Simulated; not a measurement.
# B2H2Sm2, r2SCAN: a self-consistent calculation at fixed positions

Program: an electronic-structure code (development build), plane waves with its own PAW datasets. The cell is a known structure type with other elements put in, at an estimated volume. It was generated, and needn't be a real material.

## Input

Lengths are in Å, energies in eV and positions fractional. Keys for the starting density, mixing and convergence are left out.

```yaml
crystal:
  lattice:
    - [3.708184, 0.0, 0.0]
    - [0.0, 3.708184, 0.0]
    - [0.0, 0.0, 5.927066]
  atoms:
    - { symbol: B, position: [0.25, 0.25, 0.175] }
    - { symbol: B, position: [0.75, 0.75, 0.825] }
    - { symbol: H, position: [0.75, 0.25, 0.0] }
    - { symbol: H, position: [0.25, 0.75, 0.0] }
    - { symbol: Sm, position: [0.25, 0.25, 0.679] }
    - { symbol: Sm, position: [0.75, 0.75, 0.321] }
kpoints:
  mp_grid: { grid: [5, 5, 3], shift: [0.5, 0.5, 0.0] }
magnetization:
  spin_polarized: false
scf:
  occupations: { method: fermi_dirac, width: 0.02 }
  lower_state_search: "off"
hamiltonian:
  pseudopotentials: { kind: paw }
  xc: r2scan
basis:
  ecutwfc: 500
```

## Result

- Free energy: -16846.7416 eV per cell, -2807.7903 eV per atom (its zero depends on the PAW datasets)
- Energy extrapolated to zero smearing: -16846.7213 eV per cell
- Valence electrons: 40
- k-points at the start of the run: 12
- Spin: not polarised

Electrons near each atom are the smooth valence density's integral over a sphere (radii in Å: B 1.15, H 0.66, Sm 1.40). The spheres may overlap, only waves up to 11 Å⁻¹ are summed, and the values aren't ionic charges.

| Atom | Electrons |
|---|---|
| B 1 | 2.38 |
| B 2 | 2.38 |
| H 3 | 0.52 |
| H 4 | 0.52 |
| Sm 5 | 13.80 |
| Sm 6 | 13.80 |

Long-wave Fourier components of the smooth valence density, as its integral over the cell times exp(-iG·r), in electrons:

| h k l | d, Å | Re | Im |
|---|---|---|---|
| 0 0 1 | 5.927 | -7.45 | 0.00 |
| 0 1 1 | 3.144 | 13.7 | 0.00 |
| 0 1 -1 | 3.144 | -13.7 | 0.00 |
| 1 0 1 | 3.144 | 13.7 | 0.00 |
| 1 0 -1 | 3.144 | -13.7 | 0.00 |
| 0 0 2 | 2.963 | -11.3 | 0.00 |
| 1 1 0 | 2.622 | -15.9 | 0.00 |
| 1 -1 0 | 2.622 | 15.9 | 0.00 |
| 1 1 1 | 2.398 | 6.15 | 0.00 |
| 1 1 -1 | 2.398 | 6.15 | 0.00 |
| 1 -1 1 | 2.398 | -6.15 | 0.00 |
| 1 -1 -1 | 2.398 | -6.15 | 0.00 |
| 0 1 2 | 2.315 | -11.0 | 0.00 |
| 0 1 -2 | 2.315 | 11.0 | 0.00 |

A later search on this cell and these settings reached a state 158 meV per atom lower, so the state above isn't the ground state.
